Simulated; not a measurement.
# F6CdMn, r2SCAN +U: a self-consistent calculation at fixed positions

Program: an electronic-structure code (development build), plane waves with its own PAW datasets. The cell is a known structure type with other elements put in, at an estimated volume. It was generated, and needn't be a real material.

## Input

Lengths are in Å, energies in eV and positions fractional. Keys for the starting density, mixing and convergence are left out.

```yaml
crystal:
  lattice:
    - [5.283452, 0.0, 0.0]
    - [-2.641726, 4.575608, 0.0]
    - [-2.641726, 1.525203, 4.662449]
  atoms:
    - { symbol: F, position: [0.385, 0.96, 0.21] }
    - { symbol: F, position: [0.04, 0.215, 0.21] }
    - { symbol: F, position: [0.785, 0.615, 0.21] }
    - { symbol: F, position: [0.615, 0.04, 0.79] }
    - { symbol: F, position: [0.96, 0.785, 0.79] }
    - { symbol: F, position: [0.215, 0.385, 0.79] }
    - { symbol: Cd, position: [0.0, 0.0, 0.0] }
    - { symbol: Mn, position: [0.5, 0.5, 0.5] }
kpoints:
  mp_grid: { grid: [4, 4, 4], shift: [0.0, 0.0, 0.0] }
magnetization:
  spin_polarized: true
  magnetic_field: -319.83
scf:
  occupations: { method: methfessel_paxton, width: 0.1122 }
hamiltonian:
  pseudopotentials: { kind: paw }
  xc: r2scan
  hubbard: { projectors: atomic, sites: [{ species: Mn, l: d, u_eff: 3.93 }] }
total_charge: 1
basis:
  ecutwfc: 500
```

## Result

- Free energy: -17027.0580 eV per cell, -2128.3823 eV per atom (its zero depends on the PAW datasets)
- Energy extrapolated to zero smearing: -17027.0581 eV per cell
- Valence electrons: 76
- k-points at the start of the run: 14
- Spin: collinear
- Total spin moment of the cell: about -6.0 μB

Electrons near each atom are the smooth valence density's integral over a sphere (radii in Å: F 0.96, Cd 1.40, Mn 1.40). The spheres may overlap, only waves up to 11 Å⁻¹ are summed, and the values aren't ionic charges. The spin moments are the program's own, from other spheres that don't overlap.

| Atom | Electrons | Spin moment, μB |
|---|---|---|
| F 1 | 6.66 | -0.12 |
| F 2 | 6.66 | -0.12 |
| F 3 | 6.66 | -0.12 |
| F 4 | 6.66 | -0.12 |
| F 5 | 6.66 | -0.12 |
| F 6 | 6.66 | -0.12 |
| Cd 7 | 20.27 | -0.29 |
| Mn 8 | 13.21 | -4.51 |

Eigenvalues of the Hubbard occupation matrices (spin up; spin down):

- Mn 8 3d: 0.01 0.01 0.01 0.06 0.06; 0.97 0.97 1.00 1.00 1.00

Long-wave Fourier components of the smooth valence density, as its integral over the cell times exp(-iG·r), in electrons:

| h k l | d, Å | Re | Im |
|---|---|---|---|
| 0 0 1 | 4.662 | 13.6 | 0.00 |
| 1 0 0 | 4.349 | 9.40 | 0.00 |
| 0 1 0 | 4.349 | 9.40 | 0.00 |
| 1 -1 -1 | 4.349 | 9.40 | 0.00 |
| 1 0 -1 | 3.829 | 26.8 | 0.00 |
| 1 -1 0 | 3.829 | 26.8 | 0.00 |
| 0 1 1 | 3.829 | 26.8 | 0.00 |
| 0 1 -1 | 2.778 | 24.0 | 0.00 |
| 1 0 1 | 2.778 | 24.0 | 0.00 |
| 1 -1 -2 | 2.778 | 24.0 | 0.00 |
| 2 -1 -1 | 2.642 | 7.43 | 0.00 |
| 1 1 0 | 2.642 | 7.43 | 0.00 |
| 1 -2 -1 | 2.642 | 7.43 | 0.00 |
| 1 -1 1 | 2.387 | -1.74 | 0.00 |

This state isn't known to be the ground state.
